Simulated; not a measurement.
# Cd2Cl2O2H2, r2SCAN: a self-consistent calculation at fixed positions

Program: an electronic-structure code (development build), plane waves with its own PAW datasets. The cell is strained, with displaced atoms. It was generated, and needn't be a real material.

## Input

Lengths are in Å, energies in eV and positions fractional. Keys for the starting density, mixing and convergence are left out.

```yaml
crystal:
  lattice:
    - [1.745797, 3.210607, 0.013939]
    - [-1.883896, 3.290339, 0.004698]
    - [0.025929, 0.030193, 10.60811]
  atoms:
    - { symbol: Cd, position: [0.342554, 0.286707, 0.989877] }
    - { symbol: Cd, position: [0.660256, 0.671637, 0.501502] }
    - { symbol: Cl, position: [0.311467, 0.312278, 0.343646] }
    - { symbol: Cl, position: [0.68413, 0.612835, 0.84296] }
    - { symbol: O, position: [0.02448, 0.990726, 0.093701] }
    - { symbol: O, position: [0.989602, 0.994145, 0.598607] }
    - { symbol: H, position: [0.991727, 0.987056, 0.996477] }
    - { symbol: H, position: [0.974798, 0.001791, 0.500977] }
kpoints:
  mp_grid: { grid: [6, 6, 2], shift: [0.5, 0.0, 0.5] }
magnetization:
  spin_polarized: false
scf:
  occupations: { method: fermi_dirac, width: 0.1438 }
  lower_state_search: "off"
hamiltonian:
  pseudopotentials: { kind: paw }
  xc: r2scan
basis:
  ecutwfc: 500
```

## Result

- Free energy: -19874.3216 eV per cell, -2484.2902 eV per atom (its zero depends on the PAW datasets)
- Energy extrapolated to zero smearing: -19874.3216 eV per cell
- Valence electrons: 68
- k-points at the start of the run: 36
- Spin: not polarised

Electrons near each atom are the smooth valence density's integral over a sphere (radii in Å: Cd 1.40, Cl 1.28, O 0.95, H 0.66). The spheres may overlap, only waves up to 11 Å⁻¹ are summed, and the values aren't ionic charges.

| Atom | Electrons |
|---|---|
| Cd 1 | 18.64 |
| Cd 2 | 18.62 |
| Cl 3 | 6.20 |
| Cl 4 | 6.24 |
| O 5 | 5.70 |
| O 6 | 5.71 |
| H 7 | 0.96 |
| H 8 | 0.96 |

Long-wave Fourier components of the smooth valence density, as its integral over the cell times exp(-iG·r), in electrons:

| h k l | d, Å | Re | Im |
|---|---|---|---|
| 0 0 1 | 10.608 | 0.04 | 1.57 |
| 0 0 2 | 5.304 | 35.2 | 1.84 |
| 0 0 3 | 3.536 | 0.18 | 3.10 |
| 1 1 0 | 3.248 | -10.0 | -2.86 |
| 0 1 0 | 3.227 | -3.76 | -1.87 |
| 1 1 1 | 3.111 | 2.31 | 18.5 |
| 1 0 0 | 3.110 | -7.56 | -0.18 |
| 1 1 -1 | 3.101 | -5.68 | 17.0 |
| 0 1 -1 | 3.089 | 6.61 | -20.7 |
| 0 1 1 | 3.086 | -1.29 | -23.3 |
| 1 0 1 | 2.990 | -5.42 | -20.2 |
| 1 0 -1 | 2.979 | 5.02 | -19.3 |
| 1 1 2 | 2.777 | -10.4 | -13.3 |
| 1 1 -2 | 2.763 | -9.16 | 10.3 |

This state isn't known to be the ground state.
